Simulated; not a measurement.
# Nb6Pb2, a composed functional: a self-consistent calculation at fixed positions

Program: an electronic-structure code (development build), plane waves with its own PAW datasets. The cell is a known structure type with other elements put in, at an estimated volume. It was generated, and needn't be a real material.

## Input

Lengths are in Å, energies in eV and positions fractional. Keys for the starting density, mixing and convergence are left out.

```yaml
crystal:
  lattice:
    - [5.40272417, 0.0, 0.0]
    - [0.0, 5.40272417, 0.0]
    - [0.0, 0.0, 5.40272417]
  atoms:
    - { symbol: Nb, position: [0.25, 0.0, 0.5] }
    - { symbol: Nb, position: [0.5, 0.75, 0.0] }
    - { symbol: Nb, position: [0.75, 0.0, 0.5] }
    - { symbol: Nb, position: [0.5, 0.25, 0.0] }
    - { symbol: Nb, position: [0.0, 0.5, 0.75] }
    - { symbol: Nb, position: [0.0, 0.5, 0.25] }
    - { symbol: Pb, position: [0.0, 0.0, 0.0] }
    - { symbol: Pb, position: [0.5, 0.5, 0.5] }
kpoints:
  mp_grid: { grid: [4, 4, 4], shift: [0.0, 0.0, 0.0] }
magnetization:
  spin_polarized: false
scf:
  occupations: { method: gaussian, width: 0.2191 }
  lower_state_search: "off"
hamiltonian:
  pseudopotentials: { kind: paw }
  xc: { exchange: r2scan, correlation: pbesol }
basis:
  ecutwfc: 500
```

## Result

- Free energy: -51294.5025 eV per cell, -6411.8128 eV per atom (its zero depends on the PAW datasets)
- Energy extrapolated to zero smearing: -51294.4035 eV per cell
- Valence electrons: 106
- k-points at the start of the run: 10
- Spin: not polarised

Electrons near each atom are the smooth valence density's integral over a sphere (radii in Å: Nb 1.40, Pb 1.40). The spheres may overlap, only waves up to 11 Å⁻¹ are summed, and the values aren't ionic charges.

| Atom | Electrons |
|---|---|
| Nb 1 | 11.32 |
| Nb 2 | 11.32 |
| Nb 3 | 11.32 |
| Nb 4 | 11.32 |
| Nb 5 | 11.32 |
| Nb 6 | 11.32 |
| Pb 7 | 12.36 |
| Pb 8 | 12.36 |

Long-wave Fourier components of the smooth valence density, as its integral over the cell times exp(-iG·r), in electrons:

| h k l | d, Å | Re | Im |
|---|---|---|---|
| 0 1 1 | 3.820 | 1.50 | 0.00 |
| 0 1 -1 | 3.820 | 1.50 | 0.00 |
| 1 0 1 | 3.820 | 1.50 | 0.00 |
| 1 0 -1 | 3.820 | 1.50 | 0.00 |
| 1 1 0 | 3.820 | 1.50 | 0.00 |
| 1 -1 0 | 3.820 | 1.50 | 0.00 |
| 0 0 2 | 2.701 | 25.3 | 0.00 |
| 0 2 0 | 2.701 | 25.3 | 0.00 |
| 2 0 0 | 2.701 | 25.3 | 0.00 |
| 0 1 2 | 2.416 | 20.1 | 0.00 |
| 0 1 -2 | 2.416 | 20.1 | 0.00 |
| 0 2 1 | 2.416 | -20.1 | 0.00 |
| 0 2 -1 | 2.416 | -20.1 | 0.00 |
| 1 0 2 | 2.416 | -20.1 | 0.00 |

This state isn't known to be the ground state.
